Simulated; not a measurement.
# Hg6S4Cl4, revPBE: a self-consistent calculation at fixed positions

Program: an electronic-structure code (development build), plane waves with its own PAW datasets. The cell is strained, with displaced atoms. It was generated, and needn't be a real material.

## Input

Lengths are in Å, energies in eV and positions fractional. Keys for the starting density, mixing and convergence are left out.

```yaml
crystal:
  lattice:
    - [-4.242041, 4.447588, 4.376992]
    - [4.346627, -4.425553, 4.459543]
    - [4.309116, 4.492628, -4.354956]
  atoms:
    - { symbol: Hg, position: [0.259642, 0.56446, 0.311809] }
    - { symbol: Hg, position: [0.745485, 0.938394, 0.201583] }
    - { symbol: Hg, position: [0.320264, 0.245725, 0.559142] }
    - { symbol: Hg, position: [0.201765, 0.760675, 0.951719] }
    - { symbol: Hg, position: [0.564043, 0.313472, 0.259167] }
    - { symbol: Hg, position: [0.961865, 0.185166, 0.760495] }
    - { symbol: S, position: [0.530748, 0.529055, 0.535677] }
    - { symbol: S, position: [0.5102, 0.012271, 0.962699] }
    - { symbol: S, position: [0.959861, 0.496611, 0.999367] }
    - { symbol: S, position: [0.984545, 0.954258, 0.49742] }
    - { symbol: Cl, position: [0.027783, 0.028825, 0.031076] }
    - { symbol: Cl, position: [0.507389, 0.012505, 0.490552] }
    - { symbol: Cl, position: [0.471064, 0.495604, 0.997038] }
    - { symbol: Cl, position: [0.001636, 0.492341, 0.511215] }
kpoints:
  mp_grid: { grid: [3, 3, 3], shift: [0.5, 0.0, 0.0] }
magnetization:
  spin_polarized: false
scf:
  occupations: { method: gaussian, width: 0.0512 }
  lower_state_search: "off"
hamiltonian:
  pseudopotentials: { kind: paw }
  xc: revpbe
basis:
  ecutwfc: 420
```

## Result

- Free energy: -90894.5111 eV per cell, -6492.4651 eV per atom (its zero depends on the PAW datasets)
- Energy extrapolated to zero smearing: -90894.5111 eV per cell
- Valence electrons: 172
- k-points at the start of the run: 14
- Spin: not polarised

Electrons near each atom are the smooth valence density's integral over a sphere (radii in Å: Hg 1.40, S 1.32, Cl 1.28). The spheres may overlap, only waves up to 11 Å⁻¹ are summed, and the values aren't ionic charges.

| Atom | Electrons |
|---|---|
| Hg 1 | 18.57 |
| Hg 2 | 18.60 |
| Hg 3 | 18.61 |
| Hg 4 | 18.57 |
| Hg 5 | 18.69 |
| Hg 6 | 18.71 |
| S 7 | 5.50 |
| S 8 | 5.34 |
| S 9 | 5.32 |
| S 10 | 5.48 |
| Cl 11 | 6.22 |
| Cl 12 | 6.22 |
| Cl 13 | 6.21 |
| Cl 14 | 6.21 |

Long-wave Fourier components of the smooth valence density, as its integral over the cell times exp(-iG·r), in electrons:

| h k l | d, Å | Re | Im |
|---|---|---|---|
| 1 0 0 | 6.298 | -2.95 | -20.6 |
| 0 1 -1 | 6.269 | -1.30 | 17.6 |
| 0 0 1 | 6.265 | -0.95 | -20.3 |
| 0 1 0 | 6.257 | 1.64 | -19.1 |
| 1 -1 0 | 6.171 | 2.35 | 17.4 |
| 1 0 -1 | 6.109 | 0.41 | -22.3 |
| 1 -1 1 | 4.470 | -18.1 | 4.41 |
| 1 1 -1 | 4.417 | -18.7 | -2.59 |
| 1 -1 -1 | 4.327 | -19.4 | 0.46 |
| 1 0 1 | 3.662 | 22.4 | 32.4 |
| 1 1 0 | 3.646 | 19.6 | 32.9 |
| 0 1 -2 | 3.620 | 14.2 | 32.6 |
| 0 2 -1 | 3.615 | -20.6 | 33.3 |
| 0 1 1 | 3.613 | 20.7 | 33.6 |

This state isn't known to be the ground state.
